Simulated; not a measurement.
# YPb2, a composed functional: a self-consistent calculation at fixed positions

Program: an electronic-structure code (development build), plane waves with its own PAW datasets. The cell is a known structure type with other elements put in, then strained and with its atoms displaced. It was generated, and needn't be a real material.

## Input

Lengths are in Å, energies in eV and positions fractional. Keys for the starting density, mixing and convergence are left out.

```yaml
crystal:
  lattice:
    - [2.298776, 4.005919, 0.104052]
    - [-2.186934, 3.941347, 0.142123]
    - [-0.042341, 0.158072, 4.90097]
  atoms:
    - { symbol: "Y", position: [0.026751, 0.992487, 0.009305] }
    - { symbol: Pb, position: [0.323676, 0.329156, 0.52137] }
    - { symbol: Pb, position: [0.674498, 0.650388, 0.515155] }
kpoints:
  mp_grid: { grid: [5, 5, 4], shift: [0.0, 0.5, 0.0] }
magnetization:
  spin_polarized: false
scf:
  occupations: { method: fermi_dirac, width: 0.0724 }
  lower_state_search: "off"
hamiltonian:
  pseudopotentials: { kind: paw }
  xc: { exchange: slater, correlation: pbe }
basis:
  ecutwfc: 420
```

## Result

- Free energy: -26711.6292 eV per cell, -8903.8764 eV per atom (its zero depends on the PAW datasets)
- Energy extrapolated to zero smearing: -26711.6082 eV per cell
- Valence electrons: 39
- k-points at the start of the run: 51
- Spin: not polarised

Electrons near each atom are the smooth valence density's integral over a sphere (radii in Å: Y 1.40, Pb 1.40). The spheres may overlap, only waves up to 11 Å⁻¹ are summed, and the values aren't ionic charges.

| Atom | Electrons |
|---|---|
| Y 1 | 8.70 |
| Pb 2 | 12.39 |
| Pb 3 | 12.39 |

Long-wave Fourier components of the smooth valence density, as its integral over the cell times exp(-iG·r), in electrons:

| h k l | d, Å | Re | Im |
|---|---|---|---|
| 0 0 1 | 4.893 | -13.5 | 2.01 |
| 1 1 0 | 3.966 | -3.09 | -1.51 |
| 1 0 0 | 3.953 | -1.97 | -1.19 |
| 0 1 0 | 3.855 | -3.34 | -0.33 |
| 1 1 1 | 3.182 | 13.3 | -1.34 |
| 0 1 1 | 3.100 | 13.8 | -0.48 |
| 1 0 1 | 3.099 | 12.4 | -1.98 |
| 1 0 -1 | 3.052 | 11.7 | 0.21 |
| 1 1 -1 | 2.990 | 12.8 | 1.12 |
| 0 1 -1 | 2.962 | 12.4 | 1.87 |
| 0 0 2 | 2.447 | 15.3 | -3.11 |
| 2 1 0 | 2.307 | 14.2 | -0.26 |
| 1 2 0 | 2.249 | 13.7 | 1.11 |
| 1 -1 0 | 2.242 | 13.6 | -1.35 |

This state isn't known to be the ground state.
